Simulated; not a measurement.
# ThAu2In, a composed functional: a self-consistent calculation at fixed positions

Program: an electronic-structure code (development build), plane waves with its own PAW datasets. The cell is strained, with displaced atoms. It was generated, and needn't be a real material.

## Input

Lengths are in Å, energies in eV and positions fractional. Keys for the starting density, mixing and convergence are left out.

```yaml
crystal:
  lattice:
    - [0.007025, 3.52074, 3.520855]
    - [3.528634, 0.00412, 3.52376]
    - [3.526359, 3.521371, 0.006394]
  atoms:
    - { symbol: Th, position: [0.528247, 0.48511, 0.494982] }
    - { symbol: Au, position: [0.264884, 0.24008, 0.236988] }
    - { symbol: Au, position: [0.761241, 0.750288, 0.729621] }
    - { symbol: In, position: [0.982347, 0.982691, 0.012027] }
kpoints:
  mp_grid: { grid: [5, 5, 5], shift: [0.0, 0.5, 0.0] }
magnetization:
  spin_polarized: false
scf:
  occupations: { method: fermi_dirac, width: 0.0455 }
  lower_state_search: "off"
hamiltonian:
  pseudopotentials: { kind: paw }
  xc: { exchange: r2scan, correlation: pbesol }
basis:
  ecutwfc: 500
```

## Result

- Free energy: -45238.5011 eV per cell, -11309.6253 eV per atom (its zero depends on the PAW datasets)
- Energy extrapolated to zero smearing: -45238.4922 eV per cell
- Valence electrons: 63
- k-points at the start of the run: 63
- Spin: not polarised

Electrons near each atom are the smooth valence density's integral over a sphere (radii in Å: Th 1.40, Au 1.40, In 1.40). The spheres may overlap, only waves up to 11 Å⁻¹ are summed, and the values aren't ionic charges.

| Atom | Electrons |
|---|---|
| Th 1 | 8.56 |
| Au 2 | 18.02 |
| Au 3 | 18.02 |
| In 4 | 11.51 |

Long-wave Fourier components of the smooth valence density, as its integral over the cell times exp(-iG·r), in electrons:

| h k l | d, Å | Re | Im |
|---|---|---|---|
| 1 1 1 | 4.072 | 3.24 | 1.70 |
| 0 1 0 | 4.066 | 4.16 | 0.47 |
| 0 0 1 | 4.062 | 2.57 | -0.97 |
| 1 0 0 | 4.061 | 2.98 | 2.17 |
| 0 1 1 | 3.524 | -12.8 | -2.68 |
| 1 1 0 | 3.519 | -13.2 | 2.81 |
| 1 0 1 | 3.519 | -13.1 | -1.06 |
| 1 2 1 | 2.493 | 27.8 | 3.28 |
| 1 1 2 | 2.492 | 27.7 | 3.44 |
| 2 1 1 | 2.490 | 27.7 | 0.49 |
| 1 -1 0 | 2.488 | 27.7 | -2.77 |
| 0 1 -1 | 2.487 | 27.7 | -0.16 |
| 1 0 -1 | 2.487 | 27.4 | -2.92 |
| 1 2 2 | 2.127 | 3.83 | 0.84 |

This state isn't known to be the ground state.
